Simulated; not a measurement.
# Fe2Cl2, PBEsol: a self-consistent calculation at fixed positions

Program: an electronic-structure code (development build), plane waves with its own PAW datasets. The cell is a known structure type with other elements put in, at an estimated volume. It was generated, and needn't be a real material.

## Input

Lengths are in Å, energies in eV and positions fractional. Keys for the starting density, mixing and convergence are left out.

```yaml
crystal:
  lattice:
    - [7.88159, 0.0, 0.0]
    - [0.0, 3.940795, 0.0]
    - [0.0, 0.0, 3.940795]
  atoms:
    - { symbol: Fe, position: [0.0, 0.0, 0.0], spin: 2.7, spin_axis: [0.0, 0.0, 1.0] }
    - { symbol: Cl, position: [0.25, 0.5, 0.5] }
    - { symbol: Fe, position: [0.5, 0.0, 0.0], spin: 2.7, spin_axis: [0.90061, 0.0, -0.43463] }
    - { symbol: Cl, position: [0.75, 0.5, 0.5] }
kpoints:
  mp_grid: { grid: [3, 5, 5], shift: [0.5, 0.5, 0.5] }
magnetization:
  noncollinear: true
  spin_orbit: false
scf:
  occupations: { method: fermi_dirac, width: 0.068 }
hamiltonian:
  pseudopotentials: { kind: paw }
  xc: pbesol
basis:
  ecutwfc: 420
```

## Result

The moments were held by a constraint that the input above leaves out: spin_locking {"lock_directions": true}.

- Free energy: -11013.7257 eV per cell, -2753.4314 eV per atom (its zero depends on the PAW datasets)
- Energy extrapolated to zero smearing: -11013.6725 eV per cell
- Valence electrons: 46
- k-points at the start of the run: 12
- Spin: spinor wavefunctions
- Total spin moment of the cell: about (3.3, 0.0, 2.0) μB

Electrons near each atom are the smooth valence density's integral over a sphere (radii in Å: Fe 1.40, Cl 1.28). The spheres may overlap, only waves up to 11 Å⁻¹ are summed, and the values aren't ionic charges. The spin moments are the program's own, under a smooth weight round each atom that overlaps its neighbours', so an atom can show some of a neighbour's spin and they needn't add up to the total.

| Atom | Electrons | Spin moment (x, y, z), μB |
|---|---|---|
| Fe 1 | 14.55 | 0.00, 0.00, 3.12 |
| Cl 2 | 6.04 | 0.03, 0.00, 0.02 |
| Fe 3 | 14.55 | 2.81, 0.00, -1.35 |
| Cl 4 | 6.04 | 0.03, 0.00, 0.02 |

Long-wave Fourier components of the smooth valence density, as its integral over the cell times exp(-iG·r), in electrons:

| h k l | d, Å | Re | Im |
|---|---|---|---|
| 0 0 1 | 3.941 | 16.0 | 0.00 |
| 0 1 0 | 3.941 | 16.0 | 0.00 |
| 2 0 0 | 3.941 | 16.0 | 0.00 |
| 0 1 1 | 2.787 | 27.9 | 0.00 |
| 0 1 -1 | 2.787 | 27.9 | 0.00 |
| 2 0 1 | 2.787 | 27.9 | 0.00 |
| 2 0 -1 | 2.787 | 27.9 | 0.00 |
| 2 1 0 | 2.787 | 27.9 | 0.00 |
| 2 -1 0 | 2.787 | 27.9 | 0.00 |
| 2 1 1 | 2.275 | 15.1 | 0.00 |
| 2 1 -1 | 2.275 | 15.1 | 0.00 |
| 2 -1 1 | 2.275 | 15.1 | 0.00 |
| 2 -1 -1 | 2.275 | 15.1 | 0.00 |
| 0 0 2 | 1.970 | 19.6 | 0.00 |
